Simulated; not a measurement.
# O4IPrBi2, r2SCAN: a self-consistent calculation at fixed positions

Program: an electronic-structure code (development build), plane waves with its own PAW datasets. The cell is strained, with displaced atoms. It was generated, and needn't be a real material.

## Input

Lengths are in Å, energies in eV and positions fractional. Keys for the starting density, mixing and convergence are left out.

```yaml
crystal:
  lattice:
    - [3.948175, 0.019703, -0.015443]
    - [0.019703, 3.864358, 0.002266]
    - [-0.037426, 0.005493, 9.566826]
  atoms:
    - { symbol: O, position: [0.420891, 0.106904, 0.837938] }
    - { symbol: O, position: [0.091554, 0.531005, 0.837693] }
    - { symbol: O, position: [0.529519, 0.944158, 0.171898] }
    - { symbol: O, position: [0.993766, 0.529672, 0.172832] }
    - { symbol: I, position: [0.982472, 0.947156, 0.51071] }
    - { symbol: Pr, position: [0.053744, 0.01943, 0.9818] }
    - { symbol: Bi, position: [0.50738, 0.487969, 0.747844] }
    - { symbol: Bi, position: [0.541592, 0.531803, 0.25663] }
kpoints:
  mp_grid: { grid: [5, 5, 2], shift: [0.5, 0.5, 0.5] }
magnetization:
  spin_polarized: false
scf:
  occupations: { method: fermi_dirac }
  lower_state_search: standard
hamiltonian:
  pseudopotentials: { kind: paw }
  xc: r2scan
basis:
  ecutwfc: 500
```

## Result

- Free energy: -41570.1157 eV per cell, -5196.2645 eV per atom (its zero depends on the PAW datasets)
- Energy extrapolated to zero smearing: -41569.9567 eV per cell
- Valence electrons: 84
- k-points at the start of the run: 25
- Spin: not polarised

Electrons near each atom are the smooth valence density's integral over a sphere (radii in Å: O 0.95, I 1.40, Pr 1.40, Bi 1.40). The spheres may overlap, only waves up to 11 Å⁻¹ are summed, and the values aren't ionic charges.

| Atom | Electrons |
|---|---|
| O 1 | 6.08 |
| O 2 | 5.91 |
| O 3 | 5.90 |
| O 4 | 5.78 |
| I 5 | 15.15 |
| Pr 6 | 10.55 |
| Bi 7 | 13.72 |
| Bi 8 | 13.45 |

Long-wave Fourier components of the smooth valence density, as the integral over the cell of the density times exp(-iG·r), in electrons:

| h k l | d, Å | Re | Im |
|---|---|---|---|
| 0 0 1 | 9.567 | 6.39 | 1.96 |
| 0 0 2 | 4.783 | -11.1 | 1.43 |
| 1 0 0 | 3.948 | 0.03 | -2.26 |
| 0 1 0 | 3.864 | -1.52 | 4.83 |
| 1 0 -1 | 3.659 | -11.9 | -6.97 |
| 1 0 1 | 3.639 | 2.96 | -4.92 |
| 0 1 1 | 3.584 | 2.25 | -3.82 |
| 0 1 -1 | 3.581 | -10.3 | -5.27 |
| 0 0 3 | 3.189 | -22.0 | 5.96 |
| 1 0 -2 | 3.057 | 25.5 | -0.83 |
| 1 0 2 | 3.033 | 36.5 | -2.49 |
| 0 1 2 | 3.008 | 35.4 | -0.02 |
| 0 1 -2 | 3.004 | 26.7 | 2.34 |
| 1 1 0 | 2.776 | 10.7 | 2.44 |

This state isn't known to be the ground state. Spin polarisation was switched off, and a magnetic state may lie much lower.
